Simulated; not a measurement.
# K2F4Ti, r2SCAN +U: a self-consistent calculation at fixed positions

Program: an electronic-structure code (development build), plane waves with its own PAW datasets. The cell is a known structure type with other elements put in, at an estimated volume. It was generated, and needn't be a real material.

## Input

Lengths are in Å, energies in eV and positions fractional. Keys for the starting density, mixing and convergence are left out.

```yaml
crystal:
  lattice:
    - [0.0, 4.108141, 0.0]
    - [4.108141, 0.0, 0.0]
    - [2.054071, 2.054071, -6.635488]
  atoms:
    - { symbol: K, position: [0.3538, 0.3538, 0.2924] }
    - { symbol: K, position: [0.6462, 0.6462, 0.7076] }
    - { symbol: F, position: [0.0, 0.5, 0.0] }
    - { symbol: F, position: [0.5, 0.0, 0.0] }
    - { symbol: Ti, position: [0.0, 0.0, 0.0] }
    - { symbol: F, position: [0.1546, 0.1546, 0.6908] }
    - { symbol: F, position: [0.8454, 0.8454, 0.3092] }
kpoints:
  mp_grid: { grid: [5, 5, 3], shift: [0.5, 0.5, 0.5] }
magnetization:
  spin_polarized: true
scf:
  occupations: { method: fermi_dirac, width: 0.0721 }
hamiltonian:
  pseudopotentials: { kind: paw }
  xc: r2scan
  hubbard:
    projectors: all-electron-ortho-atomic
    sites: [{ species: Ti, l: d, u_eff: 2.66 }]
    double_counting: amf
basis:
  ecutwfc: 500
```

## Result

- Free energy: -8839.4272 eV per cell, -1262.7753 eV per atom (its zero depends on the PAW datasets)
- Energy extrapolated to zero smearing: -8839.4271 eV per cell
- Valence electrons: 58
- k-points at the start of the run: 24
- Spin: collinear
- Total spin moment of the cell: about 2.0 μB

Electrons near each atom are the smooth valence density's integral over a sphere (radii in Å: K 1.40, F 0.96, Ti 1.40). The spheres may overlap, only waves up to 11 Å⁻¹ are summed, and the values aren't ionic charges. The spin moments are the program's own, from other spheres that don't overlap.

| Atom | Electrons | Spin moment, μB |
|---|---|---|
| K 1 | 7.84 | 0.00 |
| K 2 | 7.84 | 0.00 |
| F 3 | 6.79 | 0.04 |
| F 4 | 6.79 | 0.04 |
| Ti 5 | 11.39 | 1.33 |
| F 6 | 6.74 | 0.02 |
| F 7 | 6.74 | 0.02 |

Eigenvalues of the Hubbard occupation matrices (spin up; spin down):

- Ti 5 3d: 0.06 0.10 0.11 0.99 0.99; 0.05 0.05 0.06 0.11 0.12

Long-wave Fourier components of the smooth valence density, as its integral over the cell times exp(-iG·r), in electrons:

| h k l | d, Å | Re | Im |
|---|---|---|---|
| 0 0 1 | 6.636 | 15.1 | 0.00 |
| 0 1 0 | 3.924 | 8.26 | 0.00 |
| 0 1 1 | 3.924 | 8.24 | 0.00 |
| 1 0 0 | 3.924 | 8.26 | 0.00 |
| 1 0 1 | 3.924 | 8.24 | 0.00 |
| 0 0 2 | 3.318 | 1.48 | 0.00 |
| 0 1 2 | 3.010 | 5.90 | 0.00 |
| 0 1 -1 | 3.010 | 5.97 | 0.00 |
| 1 0 2 | 3.010 | 5.90 | 0.00 |
| 1 0 -1 | 3.010 | 5.97 | 0.00 |
| 1 -1 0 | 2.905 | 17.0 | 0.00 |
| 1 1 1 | 2.905 | 17.2 | 0.00 |
| 1 -1 1 | 2.661 | -9.83 | 0.00 |
| 1 -1 -1 | 2.661 | -9.83 | 0.00 |

This state isn't known to be the ground state.
